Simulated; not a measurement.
# Cu2N4, a composed functional: a self-consistent calculation at fixed positions

Program: an electronic-structure code (development build), plane waves with its own PAW datasets. The cell is a known structure type with other elements put in, at an estimated volume. It was generated, and needn't be a real material.

## Input

Lengths are in Å, energies in eV and positions fractional. Keys for the starting density, mixing and convergence are left out.

```yaml
crystal:
  lattice:
    - [0.0, 3.79869801, 0.0]
    - [3.79869801, 0.0, 0.0]
    - [1.899349, 1.899349, -4.80029963]
  atoms:
    - { symbol: Cu, position: [0.0, 0.0, 0.0], spin: 1.0 }
    - { symbol: Cu, position: [0.75, 0.25, 0.5], spin: -1.0 }
    - { symbol: "N", position: [0.2076, 0.2076, 0.5848] }
    - { symbol: "N", position: [0.9576, 0.4576, 0.0848] }
    - { symbol: "N", position: [0.5424, 0.0424, 0.9152] }
    - { symbol: "N", position: [0.7924, 0.7924, 0.4152] }
kpoints:
  mp_grid: { grid: [5, 5, 4], shift: [0, 0, 0] }
magnetization:
  spin_polarized: true
scf:
  occupations: { method: fermi_dirac }
hamiltonian:
  pseudopotentials: { kind: paw }
  xc:
    exchange: pbe
    correlation: pbe
    exx: { coeff: 0.324, omega: 0.14 }
basis:
  ecutwfc: 420
```

## Result

- Free energy: -14767.7254 eV per cell, -2461.2876 eV per atom (its zero depends on the PAW datasets)
- Energy extrapolated to zero smearing: -14767.7052 eV per cell
- Valence electrons: 58
- k-points at the start of the run: 33
- Spin: collinear
- Total spin moment of the cell: about 0.0 μB

Electrons near each atom are the smooth valence density's integral over a sphere (radii in Å: Cu 1.40, N 1.02). The spheres may overlap, only waves up to 11 Å⁻¹ are summed, and the values aren't ionic charges. The spin moments are the program's own, from other spheres that don't overlap.

| Atom | Electrons | Spin moment, μB |
|---|---|---|
| Cu 1 | 19.81 | 0.00 |
| Cu 2 | 19.81 | 0.00 |
| N 3 | 4.54 | -1.04 |
| N 4 | 4.54 | -1.04 |
| N 5 | 4.54 | 1.04 |
| N 6 | 4.54 | 1.04 |

Long-wave Fourier components of the smooth valence density, as its integral over the cell times exp(-iG·r), in electrons:

| h k l | d, Å | Re | Im |
|---|---|---|---|
| 0 1 0 | 3.532 | 17.4 | -17.4 |
| 1 0 0 | 3.532 | 17.4 | 17.4 |
| 0 1 1 | 3.532 | 17.4 | 17.4 |
| 1 0 1 | 3.532 | 17.4 | -17.4 |
| 0 1 2 | 2.447 | 9.25 | -9.25 |
| 0 1 -1 | 2.447 | 9.25 | 9.25 |
| 1 0 2 | 2.447 | 9.25 | 9.25 |
| 1 0 -1 | 2.447 | 9.25 | -9.25 |
| 0 0 2 | 2.400 | 30.8 | 0.00 |
| 1 1 0 | 2.344 | 16.7 | 0.00 |
| 1 1 2 | 2.344 | 16.7 | 0.00 |
| 1 -1 1 | 2.344 | 16.7 | 0.00 |
| 1 -1 -1 | 2.344 | 16.7 | 0.00 |
| 0 2 1 | 1.899 | 29.0 | 0.00 |

This state isn't known to be the ground state.
